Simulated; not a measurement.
# NiFe, LDA: a self-consistent calculation at fixed positions

Program: an electronic-structure code (development build), plane waves with its own PAW datasets. The cell is a known structure type with other elements put in, at an estimated volume, with no exact symmetry. It was generated, and needn't be a real material.

## Input

Lengths are in Å, energies in eV and positions fractional. Keys for the starting density, mixing and convergence are left out.

```yaml
crystal:
  lattice:
    - [3.38620574, 1.62593213, 1.73528492]
    - [1.66490742, 3.40176708, 1.74254318]
    - [1.67845976, 1.63138903, 3.4272104]
  atoms:
    - { symbol: Ni, position: [0.966219663, 0.975410474, 0.039223644], spin: 1.14, spin_axis: [0.14312, -0.78087, -0.60808] }
    - { symbol: Fe, position: [0.477481529, 0.494948248, 0.538574733], spin: 2.28, spin_axis: [-0.48974, -0.12174, 0.86333] }
kpoints:
  mp_grid: { grid: [8, 8, 9], shift: [0.0, 0.5, 0.0] }
magnetization:
  noncollinear: true
  spin_orbit: false
scf:
  occupations: { method: fermi_dirac, width: 0.0334 }
hamiltonian:
  pseudopotentials: { kind: paw }
  xc: lda
basis:
  ecutwfc: 420
```

## Result

The moments were held by a constraint that the input above leaves out: spin_locking {"lock_directions": true}.

- Free energy: -10193.0963 eV per cell, -5096.5482 eV per atom (its zero depends on the PAW datasets)
- Energy extrapolated to zero smearing: -10193.0889 eV per cell
- Valence electrons: 34
- k-points at the start of the run: 288
- Spin: spinor wavefunctions
- Total spin moment of the cell: about (-0.5, -0.1, 0.9) μB

Electrons near each atom are the smooth valence density's integral over a sphere (radii in Å: Ni 1.38, Fe 1.40). The spheres may overlap, only waves up to 11 Å⁻¹ are summed, and the values aren't ionic charges. The spin moments are the program's own, under a smooth weight round each atom that overlaps its neighbours', so an atom can show some of a neighbour's spin and they needn't add up to the total.

| Atom | Electrons | Spin moment (x, y, z), μB |
|---|---|---|
| Ni 1 | 18.37 | -0.01, 0.00, 0.02 |
| Fe 2 | 16.43 | -0.50, -0.12, 0.88 |

Long-wave Fourier components of the smooth valence density, as its integral over the cell times exp(-iG·r), in electrons:

| h k l | d, Å | Re | Im |
|---|---|---|---|
| 1 1 1 | 3.906 | 2.05 | 2.72 |
| 0 1 0 | 2.112 | 1.98 | 1.41 |
| 1 0 0 | 2.072 | 1.95 | 1.06 |
| 0 0 1 | 2.054 | 2.03 | -0.54 |
| 1 0 1 | 2.009 | 18.8 | -1.20 |
| 0 1 1 | 1.991 | 18.4 | -2.69 |
| 1 1 0 | 1.962 | 17.6 | 5.08 |
| 2 2 2 | 1.953 | 18.0 | 1.31 |
| 1 2 1 | 1.736 | 16.0 | 2.22 |
| 2 1 1 | 1.703 | 15.5 | 3.44 |
| 1 1 2 | 1.701 | 15.5 | -3.27 |
| 2 1 2 | 1.577 | 1.98 | 1.79 |
| 1 2 2 | 1.576 | 2.16 | 1.99 |
| 2 2 1 | 1.555 | 1.00 | 3.16 |
